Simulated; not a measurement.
# F14I2, r2SCAN: a self-consistent calculation at fixed positions

Program: an electronic-structure code (development build), plane waves with its own PAW datasets. The cell is strained, with displaced atoms. It was generated, and needn't be a real material.

## Input

Lengths are in Å, energies in eV and positions fractional. Keys for the starting density, mixing and convergence are left out.

```yaml
crystal:
  lattice:
    - [-9.126474, 0.030189, -0.211558]
    - [0.089631, -4.655149, 3.151504]
    - [0.058992, 4.541508, 2.987335]
  atoms:
    - { symbol: F, position: [0.921981, 0.165418, 0.332884] }
    - { symbol: F, position: [0.070948, 0.345981, 0.167343] }
    - { symbol: F, position: [0.567678, 0.661186, 0.843954] }
    - { symbol: F, position: [0.429337, 0.837395, 0.660645] }
    - { symbol: I, position: [0.999277, 0.000963, 0.002405] }
    - { symbol: I, position: [0.496695, 0.505048, 0.500397] }
    - { symbol: F, position: [0.168576, 0.919889, 0.158155] }
    - { symbol: F, position: [0.829337, 0.155399, 0.917075] }
    - { symbol: F, position: [0.331556, 0.408532, 0.642969] }
    - { symbol: F, position: [0.667414, 0.662231, 0.412591] }
    - { symbol: F, position: [0.997133, 0.28854, 0.297368] }
    - { symbol: F, position: [0.500365, 0.795657, 0.795679] }
    - { symbol: F, position: [0.881435, 0.943119, 0.265145] }
    - { symbol: F, position: [0.120606, 0.258915, 0.935545] }
    - { symbol: F, position: [0.617974, 0.442166, 0.768577] }
    - { symbol: F, position: [0.38715, 0.755383, 0.435462] }
kpoints:
  mp_grid: { grid: [2, 4, 4], shift: [0.0, 0.0, 0.0] }
magnetization:
  spin_polarized: false
scf:
  occupations: { method: fermi_dirac, width: 0.1115 }
  lower_state_search: "off"
hamiltonian:
  pseudopotentials: { kind: paw }
  xc: r2scan
basis:
  ecutwfc: 500
```

## Result

- Free energy: -26256.2399 eV per cell, -1641.0150 eV per atom (its zero depends on the PAW datasets)
- Energy extrapolated to zero smearing: -26256.1663 eV per cell
- Valence electrons: 132
- k-points at the start of the run: 20
- Spin: not polarised

Electrons near each atom are the smooth valence density's integral over a sphere (radii in Å: F 0.96, I 1.40). The spheres may overlap, only waves up to 11 Å⁻¹ are summed, and the values aren't ionic charges.

| Atom | Electrons |
|---|---|
| F 1 | 9.29 |
| F 2 | 8.56 |
| F 3 | 8.78 |
| F 4 | 9.16 |
| I 5 | 16.94 |
| I 6 | 17.11 |
| F 7 | 6.77 |
| F 8 | 6.76 |
| F 9 | 6.79 |
| F 10 | 6.76 |
| F 11 | 9.74 |
| F 12 | 9.64 |
| F 13 | 7.51 |
| F 14 | 7.29 |
| F 15 | 7.34 |
| F 16 | 7.61 |

Long-wave Fourier components of the smooth valence density, as its integral over the cell times exp(-iG·r), in electrons:

| h k l | d, Å | Re | Im |
|---|---|---|---|
| 1 0 0 | 9.119 | -0.55 | 0.19 |
| 0 1 0 | 5.188 | 0.17 | 0.09 |
| 0 0 1 | 5.017 | -0.11 | -1.04 |
| 0 1 -1 | 4.596 | 39.4 | -0.20 |
| 1 -1 0 | 4.595 | 39.3 | 39.4 |
| 2 0 0 | 4.559 | 42.0 | 1.01 |
| 1 0 -1 | 4.464 | 38.0 | 38.3 |
| 1 1 0 | 4.428 | 38.4 | -37.6 |
| 1 0 1 | 4.331 | 38.1 | -36.5 |
| 1 -1 1 | 4.113 | 2.78 | -1.32 |
| 1 1 -1 | 4.095 | -1.69 | 0.07 |
| 2 -1 0 | 3.500 | 0.88 | 15.4 |
| 2 0 -1 | 3.436 | -3.15 | -18.6 |
| 2 1 0 | 3.354 | -2.14 | 18.3 |

This state isn't known to be the ground state.
